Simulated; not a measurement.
# NaNbO3, r2SCAN with spin-orbit coupling: a self-consistent calculation at fixed positions

Program: an electronic-structure code (development build), plane waves with its own PAW datasets. The cell is strained, with displaced atoms. It was generated, and needn't be a real material.

## Input

Lengths are in Å, energies in eV and positions fractional. Keys for the starting density, mixing and convergence are left out.

```yaml
crystal:
  lattice:
    - [3.864154, 0.007866, 0.015169]
    - [0.007866, 3.898748, -0.020129]
    - [0.015169, -0.020129, 3.876285]
  atoms:
    - { symbol: Na, position: [0.057371, 0.992423, 0.038448] }
    - { symbol: Nb, position: [0.47385, 0.465237, 0.501111], spin: 1, spin_axis: [0.00391, -0.00519, 0.99998] }
    - { symbol: O, position: [0.561053, 0.54994, 0.053402] }
    - { symbol: O, position: [0.986429, 0.519653, 0.525474] }
    - { symbol: O, position: [0.500579, 0.991423, 0.456264] }
kpoints:
  mp_grid: { grid: [5, 5, 5], shift: [0.5, 0.5, 0.5] }
magnetization:
  noncollinear: true
  spin_orbit: true
scf:
  occupations: { method: cold, width: 0.118 }
hamiltonian:
  pseudopotentials: { kind: paw_fr }
  xc: r2scan
basis:
  ecutwfc: 500
```

## Result

- Free energy: -7757.2602 eV per cell, -1551.4520 eV per atom (its zero depends on the PAW datasets)
- Energy extrapolated to zero smearing: -7757.2602 eV per cell
- Valence electrons: 40
- k-points at the start of the run: 125
- Spin: spinor wavefunctions, with every site's spin moment under 0.01 μB

Electrons near each atom are the smooth valence density's integral over a sphere (radii in Å: Na 1.40, Nb 1.40, O 0.95). The spheres may overlap, only waves up to 11 Å⁻¹ are summed, and the values aren't ionic charges.

| Atom | Electrons |
|---|---|
| Na 1 | 8.29 |
| Nb 2 | 12.47 |
| O 3 | 5.84 |
| O 4 | 5.84 |
| O 5 | 5.85 |

Long-wave Fourier components of the smooth valence density, as the integral over the cell of the density times exp(-iG·r), in electrons:

| h k l | d, Å | Re | Im |
|---|---|---|---|
| 0 1 0 | 3.899 | -5.71 | 1.04 |
| 0 0 1 | 3.876 | -6.42 | -4.01 |
| 1 0 0 | 3.864 | -6.12 | -1.55 |
| 0 1 -1 | 2.763 | 7.83 | 4.22 |
| 1 1 0 | 2.750 | 6.37 | -2.46 |
| 1 0 1 | 2.747 | 7.81 | 1.67 |
| 1 -1 0 | 2.739 | 7.61 | -3.83 |
| 0 1 1 | 2.735 | 8.73 | 0.10 |
| 1 0 -1 | 2.726 | 7.90 | -1.74 |
| 1 -1 1 | 2.250 | 10.3 | -3.70 |
| 1 1 -1 | 2.245 | 11.8 | -3.73 |
| 1 1 1 | 2.241 | 9.30 | -7.38 |
| 1 -1 -1 | 2.223 | 11.1 | 0.34 |
| 0 2 0 | 1.949 | 16.7 | -0.15 |

This state isn't known to be the ground state.
